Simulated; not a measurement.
# GeS4SrLi2, HSE06: a self-consistent calculation at fixed positions

Program: an electronic-structure code (development build), plane waves with its own PAW datasets. The cell is strained, with displaced atoms. It was generated, and needn't be a real material.

## Input

Lengths are in Å, energies in eV and positions fractional. Keys for the starting density, mixing and convergence are left out.

```yaml
crystal:
  lattice:
    - [-3.250774, 3.416885, 3.752763]
    - [3.382704, -3.495837, 3.930752]
    - [3.137538, 3.382601, -3.8194]
  atoms:
    - { symbol: Ge, position: [0.481049, 0.500849, 0.018003] }
    - { symbol: S, position: [0.189667, 0.551513, 0.982878] }
    - { symbol: S, position: [0.471179, 0.472782, 0.621562] }
    - { symbol: S, position: [0.588601, 0.168756, 0.032848] }
    - { symbol: S, position: [0.919932, 0.884373, 0.434319] }
    - { symbol: Sr, position: [0.044548, 0.030093, 0.026291] }
    - { symbol: Li, position: [0.720191, 0.232914, 0.450596] }
    - { symbol: Li, position: [0.270594, 0.760522, 0.492793] }
kpoints:
  mp_grid: { grid: [2, 2, 3], shift: [0, 0, 0] }
magnetization:
  spin_polarized: false
scf:
  occupations: { method: gaussian, width: 0.1993 }
hamiltonian:
  pseudopotentials: { kind: paw }
  xc: hse06
basis:
  ecutwfc: 420
```

## Result

The hybrid ran on the mesh above. Its free energy and density were then corrected to a 4×4×4 mesh, by adding the change that a PBE run showed between the two meshes.

- Free energy: -11870.1887 eV per cell, -1483.7736 eV per atom (its zero depends on the PAW datasets)
- Valence electrons: 54
- k-points at the start of the run: 8
- Spin: not polarised

Electrons near each atom are the smooth valence density's integral over a sphere (radii in Å: Ge 1.40, S 1.32, Sr 1.40, Li 1.40). The spheres may overlap, only waves up to 11 Å⁻¹ are summed, and the values aren't ionic charges.

| Atom | Electrons |
|---|---|
| Ge 1 | 13.70 |
| S 2 | 5.91 |
| S 3 | 5.40 |
| S 4 | 5.39 |
| S 5 | 5.32 |
| Sr 6 | 7.96 |
| Li 7 | 2.89 |
| Li 8 | 2.70 |

Long-wave Fourier components of the smooth valence density, as its integral over the cell times exp(-iG·r), in electrons:

| h k l | d, Å | Re | Im |
|---|---|---|---|
| 0 1 -1 | 5.138 | -7.21 | -0.76 |
| 0 1 0 | 5.053 | -7.62 | -1.55 |
| 1 0 0 | 5.041 | -8.34 | -3.78 |
| 1 0 -1 | 4.887 | -9.31 | -2.99 |
| 1 -1 0 | 4.783 | 15.9 | 1.05 |
| 0 0 1 | 4.626 | 15.0 | -2.39 |
| 1 1 -1 | 3.840 | 7.31 | 2.42 |
| 1 -1 1 | 3.398 | 7.93 | 2.50 |
| 1 -1 -1 | 3.257 | 9.81 | 2.31 |
| 0 2 -1 | 3.052 | 16.5 | -9.95 |
| 1 1 0 | 2.970 | 20.5 | 7.87 |
| 2 0 -1 | 2.940 | 12.9 | -6.18 |
| 1 1 -2 | 2.939 | 17.8 | 9.83 |
| 1 -2 1 | 2.871 | -4.24 | -4.97 |

This state isn't known to be the ground state.
